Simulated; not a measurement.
# RuFe, a composed functional: a self-consistent calculation at fixed positions

Program: an electronic-structure code (development build), plane waves with its own PAW datasets. The cell is a known structure type with other elements put in, then strained and with its atoms displaced. It was generated, and needn't be a real material.

## Input

Lengths are in Å, energies in eV and positions fractional. Keys for the starting density, mixing and convergence are left out.

```yaml
crystal:
  lattice:
    - [2.902529, -0.024182, -0.003238]
    - [-0.024182, 2.882617, -0.002604]
    - [-0.003238, -0.002604, 2.925568]
  atoms:
    - { symbol: Ru, position: [0.52048, 0.453735, 0.51932], spin: 2.0 }
    - { symbol: Fe, position: [0.01427, 0.956036, 0.987439], spin: -4.0 }
kpoints:
  mp_grid: { grid: [4, 4, 4], shift: [0, 0, 0] }
magnetization:
  spin_polarized: true
scf:
  occupations: { method: fermi_dirac }
hamiltonian:
  pseudopotentials: { kind: paw }
  xc: { preset: r2scan0, exx: 0.347 }
basis:
  ecutwfc: 500
```

## Result

The hybrid ran on the mesh above. Its free energy and density were then corrected to a 6×6×6 mesh, by adding the change that an r2SCAN run showed between the two meshes.

- Free energy: -10371.7375 eV per cell, -5185.8687 eV per atom (its zero depends on the PAW datasets)
- Valence electrons: 32
- k-points at the start of the run: 36
- Spin: collinear
- Total spin moment of the cell: about -4.1 μB

Electrons near each atom are the smooth valence density's integral over a sphere (radii in Å: Ru 1.40, Fe 1.40). The spheres may overlap, only waves up to 11 Å⁻¹ are summed, and the values aren't ionic charges. The spin moments are the program's own, from other spheres that don't overlap.

| Atom | Electrons | Spin moment, μB |
|---|---|---|
| Ru 1 | 15.62 | -0.67 |
| Fe 2 | 16.01 | -3.71 |

Long-wave Fourier components of the smooth valence density, as its integral over the cell times exp(-iG·r), in electrons:

| h k l | d, Å | Re | Im |
|---|---|---|---|
| 0 0 1 | 2.926 | 1.75 | 2.03 |
| 1 0 0 | 2.902 | 1.71 | 0.22 |
| 0 1 0 | 2.882 | 1.68 | 0.33 |
| 1 0 -1 | 2.063 | 14.4 | -1.48 |
| 1 -1 0 | 2.062 | 13.5 | -5.51 |
| 1 0 1 | 2.058 | 14.3 | -1.57 |
| 0 1 -1 | 2.055 | 13.8 | 4.05 |
| 0 1 1 | 2.051 | 13.8 | 3.96 |
| 1 1 0 | 2.028 | 14.0 | 2.50 |
| 1 -1 -1 | 1.686 | 2.32 | -1.77 |
| 1 -1 1 | 1.685 | 3.11 | 0.15 |
| 1 1 -1 | 1.669 | 2.94 | -0.38 |
| 1 1 1 | 1.665 | 2.59 | 1.62 |
| 0 0 2 | 1.463 | 8.29 | 0.24 |

This state isn't known to be the ground state.
